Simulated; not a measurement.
# S2Ag2Cu2, PBE: a self-consistent calculation at fixed positions

Program: an electronic-structure code (development build), plane waves with its own PAW datasets. The cell is strained, with displaced atoms. It was generated, and needn't be a real material.

## Input

Lengths are in Å, energies in eV and positions fractional. Keys for the starting density, mixing and convergence are left out.

```yaml
crystal:
  lattice:
    - [1.990064, 3.190938, 0.003194]
    - [2.017153, -3.207452, 0.002463]
    - [-0.011133, -0.000877, -7.785745]
  atoms:
    - { symbol: S, position: [0.793032, 0.261196, 0.747469] }
    - { symbol: S, position: [0.246168, 0.787491, 0.257574] }
    - { symbol: Ag, position: [0.945337, 0.962076, 0.975689] }
    - { symbol: Ag, position: [0.000375, 0.98199, 0.493474] }
    - { symbol: Cu, position: [0.45068, 0.552757, 0.76888] }
    - { symbol: Cu, position: [0.463165, 0.394972, 0.254626] }
kpoints:
  mp_grid: { grid: [5, 5, 3], shift: [0.5, 0.5, 0.5] }
magnetization:
  spin_polarized: false
scf:
  occupations: { method: cold, width: 0.0128 }
  lower_state_search: "off"
hamiltonian:
  pseudopotentials: { kind: paw }
  xc: pbe
basis:
  ecutwfc: 420
```

## Result

- Free energy: -30234.8343 eV per cell, -5039.1390 eV per atom (its zero depends on the PAW datasets)
- Energy extrapolated to zero smearing: -30234.8343 eV per cell
- Valence electrons: 88
- k-points at the start of the run: 38
- Spin: not polarised

Electrons near each atom are the smooth valence density's integral over a sphere (radii in Å: S 1.32, Ag 1.40, Cu 1.40). The spheres may overlap, only waves up to 11 Å⁻¹ are summed, and the values aren't ionic charges.

| Atom | Electrons |
|---|---|
| S 1 | 5.76 |
| S 2 | 5.85 |
| Ag 3 | 18.16 |
| Ag 4 | 18.14 |
| Cu 5 | 19.07 |
| Cu 6 | 19.16 |

Long-wave Fourier components of the smooth valence density, as the integral over the cell of the density times exp(-iG·r), in electrons:

| h k l | d, Å | Re | Im |
|---|---|---|---|
| 0 0 1 | 7.786 | 1.09 | 1.84 |
| 0 0 2 | 3.893 | -10.3 | 10.6 |
| 0 1 0 | 3.409 | 0.86 | 0.28 |
| 1 0 0 | 3.383 | -2.02 | -3.74 |
| 1 -1 0 | 3.199 | 46.2 | 2.44 |
| 0 1 -1 | 3.125 | 6.99 | 4.00 |
| 0 1 1 | 3.120 | -10.5 | 0.63 |
| 1 0 -1 | 3.106 | 2.88 | 1.63 |
| 1 0 1 | 3.100 | -7.17 | 6.38 |
| 1 -1 -1 | 2.959 | 17.0 | 4.25 |
| 1 -1 1 | 2.959 | -14.9 | 3.72 |
| 0 0 3 | 2.595 | -4.27 | 4.39 |
| 0 1 -2 | 2.567 | 45.7 | 7.18 |
| 0 1 2 | 2.562 | 42.2 | 8.37 |

This state isn't known to be the ground state.
